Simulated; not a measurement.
# Pr2K2Te4, r2SCAN: a self-consistent calculation at fixed positions

Program: an electronic-structure code (development build), plane waves with its own PAW datasets. The cell is strained, with displaced atoms. It was generated, and needn't be a real material.

## Input

Lengths are in Å, energies in eV and positions fractional. Keys for the starting density, mixing and convergence are left out.

```yaml
crystal:
  lattice:
    - [6.859632, 3.872771, 0.019915]
    - [-2.367906, 4.013694, -0.024031]
    - [0.079551, -2.678951, 8.208299]
  atoms:
    - { symbol: Pr, position: [0.024881, 0.993163, 0.975847] }
    - { symbol: Pr, position: [0.510011, 0.538425, 0.003041] }
    - { symbol: K, position: [0.268077, 0.754812, 0.512487] }
    - { symbol: K, position: [0.744427, 0.230308, 0.459269] }
    - { symbol: Te, position: [0.090922, 0.342181, 0.789448] }
    - { symbol: Te, position: [0.630979, 0.967908, 0.806378] }
    - { symbol: Te, position: [0.36537, 0.1094, 0.212174] }
    - { symbol: Te, position: [0.85314, 0.574159, 0.222404] }
kpoints:
  mp_grid: { grid: [3, 4, 3], shift: [0.0, 0.0, 0.0] }
magnetization:
  spin_polarized: true
scf:
  occupations: { method: fermi_dirac }
hamiltonian:
  pseudopotentials: { kind: paw }
  xc: r2scan
basis:
  ecutwfc: 500
```

## Result

- Free energy: -44973.8776 eV per cell, -5621.7347 eV per atom (its zero depends on the PAW datasets)
- Energy extrapolated to zero smearing: -44973.8672 eV per cell
- Valence electrons: 108
- k-points at the start of the run: 19
- Spin: collinear
- Total spin moment of the cell: about 4.0 μB

Electrons near each atom are the smooth valence density's integral over a sphere (radii in Å: Pr 1.40, K 1.40, Te 1.40). The spheres may overlap, only waves up to 11 Å⁻¹ are summed, and the values aren't ionic charges. The spin moments are the program's own, from other spheres that don't overlap.

| Atom | Electrons | Spin moment, μB |
|---|---|---|
| Pr 1 | 10.45 | 2.03 |
| Pr 2 | 10.36 | 2.09 |
| K 3 | 7.82 | 0.00 |
| K 4 | 7.86 | 0.00 |
| Te 5 | 14.35 | -0.03 |
| Te 6 | 14.26 | -0.05 |
| Te 7 | 14.26 | -0.05 |
| Te 8 | 14.22 | -0.05 |

Long-wave Fourier components of the smooth valence density, as the integral over the cell of the density times exp(-iG·r), in electrons:

| h k l | d, Å | Re | Im |
|---|---|---|---|
| 0 0 1 | 8.199 | 21.4 | -0.74 |
| 1 0 0 | 7.783 | 0.22 | 2.64 |
| 1 0 -1 | 6.134 | -1.53 | -4.45 |
| 1 0 1 | 5.256 | 0.93 | 4.97 |
| 0 1 -1 | 4.494 | -1.34 | -8.21 |
| 0 1 0 | 4.470 | 5.17 | -7.80 |
| 0 0 2 | 4.100 | -14.1 | 8.06 |
| 1 -1 0 | 3.983 | -6.01 | -0.62 |
| 1 1 -1 | 3.930 | 0.48 | -5.56 |
| 2 0 0 | 3.891 | 1.93 | -1.83 |
| 1 0 -2 | 3.881 | 3.33 | -6.41 |
| 1 -1 1 | 3.854 | -18.2 | -0.78 |
| 1 1 0 | 3.777 | -14.7 | -7.79 |
| 2 0 -1 | 3.745 | -16.4 | -16.0 |

This state isn't known to be the ground state. An open f shell has many self-consistent states, and a run often ends in a higher one.
